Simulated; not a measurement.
# InSe, PBE: a self-consistent calculation at fixed positions

Program: an electronic-structure code (development build), plane waves with its own PAW datasets. The cell is a known structure type with other elements put in, then strained and with its atoms displaced. It was generated, and needn't be a real material.

## Input

Lengths are in Å, energies in eV and positions fractional. Keys for the starting density, mixing and convergence are left out.

```yaml
crystal:
  lattice:
    - [0.00184, 2.865639, 2.843892]
    - [2.99726, -0.012737, 2.858469]
    - [2.9575, 2.840455, 0.027024]
  atoms:
    - { symbol: In, position: [0.990466, 0.019668, 0.020825] }
    - { symbol: Se, position: [0.483102, 0.500537, 0.518543] }
kpoints:
  mp_grid: { grid: [5, 5, 5], shift: [0.0, 0.5, 0.5] }
magnetization:
  spin_polarized: false
scf:
  occupations: { method: fermi_dirac }
  lower_state_search: "off"
hamiltonian:
  pseudopotentials: { kind: paw }
  xc: pbe
basis:
  ecutwfc: 420
```

## Result

- Free energy: -11067.7344 eV per cell, -5533.8672 eV per atom (its zero depends on the PAW datasets)
- Energy extrapolated to zero smearing: -11067.7224 eV per cell
- Valence electrons: 29
- k-points at the start of the run: 63
- Spin: not polarised

Electrons near each atom are the smooth valence density's integral over a sphere (radii in Å: In 1.40, Se 1.40). The spheres may overlap, only waves up to 11 Å⁻¹ are summed, and the values aren't ionic charges.

| Atom | Electrons |
|---|---|
| In 1 | 11.35 |
| Se 2 | 15.01 |

Long-wave Fourier components of the smooth valence density, as its integral over the cell times exp(-iG·r), in electrons:

| h k l | d, Å | Re | Im |
|---|---|---|---|
| 0 1 0 | 3.361 | -3.48 | -0.97 |
| 1 1 1 | 3.343 | -3.56 | -1.43 |
| 1 0 0 | 3.340 | -3.36 | -0.74 |
| 0 0 1 | 3.301 | -3.39 | 0.28 |
| 0 1 1 | 2.976 | 18.0 | -3.17 |
| 1 0 1 | 2.859 | 17.7 | -0.62 |
| 1 1 0 | 2.837 | 17.6 | 0.63 |
| 1 -1 0 | 2.075 | 12.9 | 1.80 |
| 1 2 1 | 2.068 | 12.8 | -1.70 |
| 1 1 2 | 2.049 | 12.5 | -2.61 |
| 1 0 -1 | 2.039 | 12.5 | 2.67 |
| 2 1 1 | 2.019 | 12.5 | 0.07 |
| 0 1 -1 | 2.010 | 12.5 | 0.91 |
| 0 2 1 | 1.793 | -3.11 | -0.64 |

This state isn't known to be the ground state.
